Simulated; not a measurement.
# Cd2Ti2P6, PBEsol +U: a self-consistent calculation at fixed positions

Program: an electronic-structure code (development build), plane waves with its own PAW datasets. The cell is disordered. It was generated, and needn't be a real material.

## Input

Lengths are in Å, energies in eV and positions fractional. Keys for the starting density, mixing and convergence are left out.

```yaml
crystal:
  lattice:
    - [5.519405, 0.102966, 0.64273]
    - [-0.035053, 5.586639, -0.086684]
    - [-0.843465, -0.210313, 5.128301]
  atoms:
    - { symbol: Cd, position: [0.451829, 0.564467, 0.951857], spin: 0.0 }
    - { symbol: Cd, position: [0.038129, 0.780046, 0.766804], spin: 0.0 }
    - { symbol: Ti, position: [0.626552, 0.03969, 0.935565], spin: 1.0 }
    - { symbol: Ti, position: [0.219838, 0.215862, 0.605442], spin: 1.0 }
    - { symbol: P, position: [0.193619, 0.132506, 0.102238], spin: 0.0 }
    - { symbol: P, position: [0.631368, 0.744324, 0.523026], spin: 0.0 }
    - { symbol: P, position: [0.57992, 0.334315, 0.336301], spin: 0.0 }
    - { symbol: P, position: [0.252762, 0.621621, 0.375786], spin: 0.0 }
    - { symbol: P, position: [0.80155, 0.401378, 0.709433], spin: 0.0 }
    - { symbol: P, position: [0.861464, 0.650331, 0.175721], spin: 0.0 }
kpoints:
  mp_grid: { grid: [3, 3, 4], shift: [0.0, 0.5, 0.5] }
magnetization:
  spin_polarized: true
scf:
  occupations: { method: fermi_dirac }
  lower_state_search: "off"
hamiltonian:
  pseudopotentials: { kind: paw }
  xc: pbesol
  hubbard:
    projectors: all-electron-ortho-atomic
    sites: [{ species: Ti, l: d, u_eff: 3.46 }]
basis:
  ecutwfc: 420
```

## Result

- Free energy: -25747.5233 eV per cell, -2574.7523 eV per atom (its zero depends on the PAW datasets)
- Energy extrapolated to zero smearing: -25747.4479 eV per cell
- Valence electrons: 94
- k-points at the start of the run: 18
- Spin: collinear
- Total spin moment of the cell: about 3.0 μB

Electrons near each atom are the smooth valence density's integral over a sphere (radii in Å: Cd 1.40, Ti 1.40, P 1.39). The spheres may overlap, only waves up to 11 Å⁻¹ are summed, and the values aren't ionic charges. The spin moments are the program's own, from other spheres that don't overlap.

| Atom | Electrons | Spin moment, μB |
|---|---|---|
| Cd 1 | 19.21 | 0.01 |
| Cd 2 | 19.17 | 0.00 |
| Ti 3 | 10.87 | 1.26 |
| Ti 4 | 10.86 | 1.14 |
| P 5 | 4.44 | -0.08 |
| P 6 | 4.93 | 0.00 |
| P 7 | 4.91 | -0.01 |
| P 8 | 4.83 | -0.01 |
| P 9 | 4.90 | -0.02 |
| P 10 | 4.76 | -0.01 |

Long-wave Fourier components of the smooth valence density, as its integral over the cell times exp(-iG·r), in electrons:

| h k l | d, Å | Re | Im |
|---|---|---|---|
| 0 1 0 | 5.579 | -8.25 | 12.9 |
| 1 0 0 | 5.551 | -5.82 | -8.43 |
| 0 0 1 | 5.188 | 15.3 | 25.3 |
| 1 1 0 | 3.951 | 8.72 | 13.3 |
| 1 -1 0 | 3.920 | 13.6 | -5.31 |
| 0 1 -1 | 3.906 | 6.23 | 5.36 |
| 1 0 -1 | 3.883 | -19.6 | -4.59 |
| 1 0 1 | 3.704 | -10.3 | 14.4 |
| 0 1 1 | 3.700 | -13.2 | 12.6 |
| 1 1 -1 | 3.258 | 23.7 | 2.98 |
| 1 -1 1 | 3.135 | 7.37 | 11.0 |
| 1 -1 -1 | 3.120 | -8.12 | 5.73 |
| 1 1 1 | 3.039 | 3.39 | 11.3 |
| 0 2 0 | 2.789 | -5.62 | -12.3 |

This state isn't known to be the ground state.
